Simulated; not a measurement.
# Li4Zn2Sn2SSe7, r2SCAN: a self-consistent calculation at fixed positions

Program: an electronic-structure code (development build), plane waves with its own PAW datasets. The cell is a crystal's, with a point defect. It was generated, and needn't be a real material.

## Input

Lengths are in Å, energies in eV and positions fractional. Keys for the starting density, mixing and convergence are left out.

```yaml
crystal:
  lattice:
    - [6.678462, -0.033533, -0.026713]
    - [-0.035266, 7.051756, -0.031119]
    - [-0.040514, -0.036806, 8.30737]
  atoms:
    - { symbol: Li, position: [0.386754, 0.180964, 0.402533] }
    - { symbol: Li, position: [0.868802, 0.82806, 0.853773] }
    - { symbol: Li, position: [0.387148, 0.673086, 0.124653] }
    - { symbol: Li, position: [0.859026, 0.314249, 0.600635] }
    - { symbol: Zn, position: [0.350298, 0.678306, 0.628748] }
    - { symbol: Zn, position: [0.859055, 0.350006, 0.109388] }
    - { symbol: Sn, position: [0.872612, 0.835168, 0.37239] }
    - { symbol: Sn, position: [0.387529, 0.148155, 0.867707] }
    - { symbol: S, position: [0.496123, 0.831898, 0.368023] }
    - { symbol: Se, position: [0.009974, 0.182362, 0.88637] }
    - { symbol: Se, position: [0.469238, 0.368871, 0.6109] }
    - { symbol: Se, position: [0.025469, 0.671049, 0.107847] }
    - { symbol: Se, position: [0.500879, 0.826931, 0.843634] }
    - { symbol: Se, position: [0.969475, 0.159055, 0.361974] }
    - { symbol: Se, position: [0.998123, 0.675319, 0.590134] }
    - { symbol: Se, position: [0.500549, 0.333409, 0.078892] }
kpoints:
  mp_grid: { grid: [3, 3, 2], shift: [0.0, 0.0, 0.0] }
magnetization:
  spin_polarized: false
scf:
  occupations: { method: fermi_dirac }
hamiltonian:
  pseudopotentials: { kind: paw }
  xc: r2scan
total_charge: -2
basis:
  ecutwfc: 500
```

## Result

- Free energy: -58800.7456 eV per cell, -3675.0466 eV per atom (its zero depends on the PAW datasets)
- Energy extrapolated to zero smearing: -58800.6570 eV per cell
- Valence electrons: 184
- k-points at the start of the run: 10
- Spin: not polarised

Electrons near each atom are the smooth valence density's integral over a sphere (radii in Å: Li 1.40, Zn 1.40, Sn 1.40, S 1.32, Se 1.40). The spheres may overlap, only waves up to 11 Å⁻¹ are summed, and the values aren't ionic charges.

| Atom | Electrons |
|---|---|
| Li 1 | 2.79 |
| Li 2 | 2.77 |
| Li 3 | 2.86 |
| Li 4 | 2.73 |
| Zn 5 | 11.50 |
| Zn 6 | 11.31 |
| Sn 7 | 12.56 |
| Sn 8 | 12.59 |
| S 9 | 5.37 |
| Se 10 | 15.21 |
| Se 11 | 15.26 |
| Se 12 | 15.15 |
| Se 13 | 15.35 |
| Se 14 | 15.28 |
| Se 15 | 15.36 |
| Se 16 | 15.35 |

Long-wave Fourier components of the smooth valence density, as its integral over the cell times exp(-iG·r), in electrons:

| h k l | d, Å | Re | Im |
|---|---|---|---|
| 0 0 1 | 8.307 | 6.94 | 9.64 |
| 0 1 0 | 7.051 | -5.27 | -4.19 |
| 1 0 0 | 6.678 | 8.49 | -2.15 |
| 0 1 -1 | 5.399 | 6.12 | -22.9 |
| 0 1 1 | 5.352 | -2.98 | -19.5 |
| 1 0 -1 | 5.228 | -28.2 | 28.1 |
| 1 0 1 | 5.182 | 13.1 | -29.6 |
| 1 -1 0 | 4.873 | 2.94 | -6.03 |
| 1 1 0 | 4.824 | 8.50 | 11.3 |
| 1 -1 -1 | 4.204 | -7.14 | -4.79 |
| 1 -1 1 | 4.203 | -18.4 | -6.38 |
| 1 1 -1 | 4.195 | -17.5 | -8.58 |
| 0 0 2 | 4.153 | 13.0 | -5.46 |
| 1 1 1 | 4.149 | -2.23 | -22.7 |

This state isn't known to be the ground state.
